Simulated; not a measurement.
# Bi2Tl2, HSE06: a self-consistent calculation at fixed positions

Program: an electronic-structure code (development build), plane waves with its own PAW datasets. The cell is a known structure type with other elements put in, at an estimated volume. It was generated, and needn't be a real material.

## Input

Lengths are in Å, energies in eV and positions fractional. Keys for the starting density, mixing and convergence are left out.

```yaml
crystal:
  lattice:
    - [2.476529, 4.289471, 0.0]
    - [-2.476529, 4.289471, 0.0]
    - [0.0, 0.0, 7.984857]
  atoms:
    - { symbol: Bi, position: [0.3333, 0.3334, 0.382] }
    - { symbol: Bi, position: [0.6666, 0.6667, 0.882] }
    - { symbol: Tl, position: [0.3333, 0.3334, 0.0] }
    - { symbol: Tl, position: [0.6666, 0.6667, 0.5] }
kpoints:
  mp_grid: { grid: [3, 3, 1], shift: [0, 0, 0] }
magnetization:
  spin_polarized: false
scf:
  occupations: { method: fermi_dirac, width: 0.0129 }
hamiltonian:
  pseudopotentials: { kind: paw }
  xc: hse06
basis:
  ecutwfc: 420
```

## Result

The hybrid ran on the mesh above. Its free energy and density were then corrected to a 4×4×3 mesh, by adding the change that a PBE run showed between the two meshes.

- Free energy: -47695.0716 eV per cell, -11923.7679 eV per atom (its zero depends on the PAW datasets)
- Valence electrons: 56
- k-points at the start of the run: 4
- Spin: not polarised

Electrons near each atom are the smooth valence density's integral over a sphere (radii in Å: Bi 1.40, Tl 1.40). The spheres may overlap, only waves up to 11 Å⁻¹ are summed, and the values aren't ionic charges.

| Atom | Electrons |
|---|---|
| Bi 1 | 12.83 |
| Bi 2 | 12.83 |
| Tl 3 | 11.27 |
| Tl 4 | 11.27 |

Long-wave Fourier components of the smooth valence density, as its integral over the cell times exp(-iG·r), in electrons:

| h k l | d, Å | Re | Im |
|---|---|---|---|
| 0 1 0 | 4.290 | -20.0 | 0.01 |
| 1 0 0 | 4.290 | -20.0 | -0.01 |
| 1 1 0 | 4.290 | -19.9 | 0.00 |
| 0 0 2 | 3.992 | 19.5 | 20.2 |
| 0 1 1 | 3.779 | -11.4 | -2.26 |
| 0 1 -1 | 3.779 | 11.4 | -2.27 |
| 1 0 1 | 3.779 | -11.4 | -2.27 |
| 1 0 -1 | 3.779 | 11.4 | -2.26 |
| 1 1 1 | 3.779 | 11.4 | 2.29 |
| 1 1 -1 | 3.779 | -11.4 | 2.29 |
| 0 1 2 | 2.922 | -7.39 | -7.65 |
| 0 1 -2 | 2.922 | -7.38 | 7.64 |
| 1 0 2 | 2.922 | -7.38 | -7.64 |
| 1 0 -2 | 2.922 | -7.39 | 7.65 |

This state isn't known to be the ground state.
